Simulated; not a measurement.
# NSb2Cd2, PBE: a self-consistent calculation at fixed positions

Program: an electronic-structure code (development build), plane waves with its own PAW datasets. The cell is a known structure type with other elements put in, at an estimated volume. It was generated, and needn't be a real material.

## Input

Lengths are in Å, energies in eV and positions fractional. Keys for the starting density, mixing and convergence are left out.

```yaml
crystal:
  lattice:
    - [0.0, 4.549828, 0.0]
    - [4.549828, 0.0, 0.0]
    - [2.274914, 2.274914, -5.802028]
  atoms:
    - { symbol: "N", position: [0.0, 0.0, 0.0] }
    - { symbol: Sb, position: [0.391, 0.391, 0.218] }
    - { symbol: Sb, position: [0.609, 0.609, 0.782] }
    - { symbol: Cd, position: [0.75, 0.25, 0.5] }
    - { symbol: Cd, position: [0.25, 0.75, 0.5] }
kpoints:
  mp_grid: { grid: [4, 4, 3], shift: [0.0, 0.0, 0.0] }
magnetization:
  spin_polarized: false
scf:
  occupations: { method: fermi_dirac }
  lower_state_search: "off"
hamiltonian:
  pseudopotentials: { kind: paw }
  xc: pbe
basis:
  ecutwfc: 420
```

## Result

- Free energy: -29854.9989 eV per cell, -5970.9998 eV per atom (its zero depends on the PAW datasets)
- Energy extrapolated to zero smearing: -29854.9063 eV per cell
- Valence electrons: 75
- k-points at the start of the run: 17
- Spin: not polarised

Electrons near each atom are the smooth valence density's integral over a sphere (radii in Å: N 1.02, Sb 1.40, Cd 1.40). The spheres may overlap, only waves up to 11 Å⁻¹ are summed, and the values aren't ionic charges.

| Atom | Electrons |
|---|---|
| N 1 | 4.18 |
| Sb 2 | 13.22 |
| Sb 3 | 13.22 |
| Cd 4 | 18.82 |
| Cd 5 | 18.82 |

Long-wave Fourier components of the smooth valence density, as its integral over the cell times exp(-iG·r), in electrons:

| h k l | d, Å | Re | Im |
|---|---|---|---|
| 0 0 1 | 5.802 | -25.7 | 0.00 |
| 0 1 0 | 4.236 | -13.0 | 0.00 |
| 0 1 1 | 4.236 | -13.0 | 0.00 |
| 1 0 0 | 4.236 | -13.0 | 0.00 |
| 1 0 1 | 4.236 | -13.0 | 0.00 |
| 1 1 1 | 3.217 | -5.88 | 0.00 |
| 1 -1 0 | 3.217 | -5.89 | 0.00 |
| 0 1 2 | 2.947 | 11.4 | 0.00 |
| 0 1 -1 | 2.947 | 11.4 | 0.00 |
| 1 0 2 | 2.947 | 11.4 | 0.00 |
| 1 0 -1 | 2.947 | 11.4 | 0.00 |
| 0 0 2 | 2.901 | 13.5 | 0.00 |
| 1 1 0 | 2.814 | 32.1 | 0.00 |
| 1 1 2 | 2.814 | 32.1 | 0.00 |

This state isn't known to be the ground state.
